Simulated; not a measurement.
# CH4, r2SCAN: a self-consistent calculation at fixed positions

Program: an electronic-structure code (development build), plane waves with its own PAW datasets. The system is an isolated atom, molecule or cluster in a periodic box.

## Input

Lengths are in Å, energies in eV and positions fractional. Keys for the starting density, mixing and convergence are left out.

```yaml
crystal:
  lattice:
    - [12.949756, 0.0, 0.0]
    - [0.0, 13.038193, 0.0]
    - [0.0, 0.0, 12.812996]
  atoms:
    - { symbol: C, position: [0.497039381, 0.51506472, 0.523161778] }
    - { symbol: H, position: [0.562691899, 0.522291482, 0.558024292] }
    - { symbol: H, position: [0.470099158, 0.434341885, 0.530190585] }
    - { symbol: H, position: [0.437308101, 0.565658115, 0.553181467] }
    - { symbol: H, position: [0.505008269, 0.528452781, 0.441975708] }
kpoints:
  mp_grid: { grid: [1, 1, 1], shift: [0.0, 0.0, 0.0] }
magnetization:
  spin_polarized: false
scf:
  occupations: { method: fermi_dirac }
  lower_state_search: "off"
hamiltonian:
  pseudopotentials: { kind: paw }
  xc: r2scan
basis:
  ecutwfc: 500
```

## Result

- Free energy: -316.3430 eV per cell, -63.2686 eV per atom (its zero depends on the PAW datasets)
- Energy extrapolated to zero smearing: -316.3430 eV per cell
- Valence electrons: 8
- k-points at the start of the run: 1
- Spin: not polarised

Electrons near each atom are the smooth valence density's integral over a sphere (radii in Å: C 1.06, H 0.66). The spheres may overlap, only waves up to 11 Å⁻¹ are summed, and the values aren't ionic charges.

| Atom | Electrons |
|---|---|
| C 1 | 4.77 |
| H 2 | 1.05 |
| H 3 | 0.85 |
| H 4 | 0.88 |
| H 5 | 0.91 |

Long-wave Fourier components of the smooth valence density, as its integral over the cell times exp(-iG·r), in electrons:

| h k l | d, Å | Re | Im |
|---|---|---|---|
| 0 1 0 | 13.038 | -7.60 | 0.68 |
| 1 0 0 | 12.950 | -7.64 | -0.23 |
| 0 0 1 | 12.813 | -7.56 | 1.07 |
| 1 1 0 | 9.188 | 7.28 | -0.45 |
| 1 -1 0 | 9.188 | 7.24 | 0.81 |
| 0 1 1 | 9.139 | 7.09 | -1.63 |
| 0 1 -1 | 9.139 | 7.27 | 0.38 |
| 1 0 1 | 9.108 | 7.26 | -0.77 |
| 1 0 -1 | 9.108 | 7.17 | 1.21 |
| 1 1 1 | 7.467 | -6.83 | 1.35 |
| 1 1 -1 | 7.467 | -6.92 | -0.55 |
| 1 -1 1 | 7.467 | -6.96 | 0.15 |
| 1 -1 -1 | 7.467 | -6.73 | -1.68 |
| 0 2 0 | 6.519 | 6.51 | -1.24 |

This state isn't known to be the ground state.
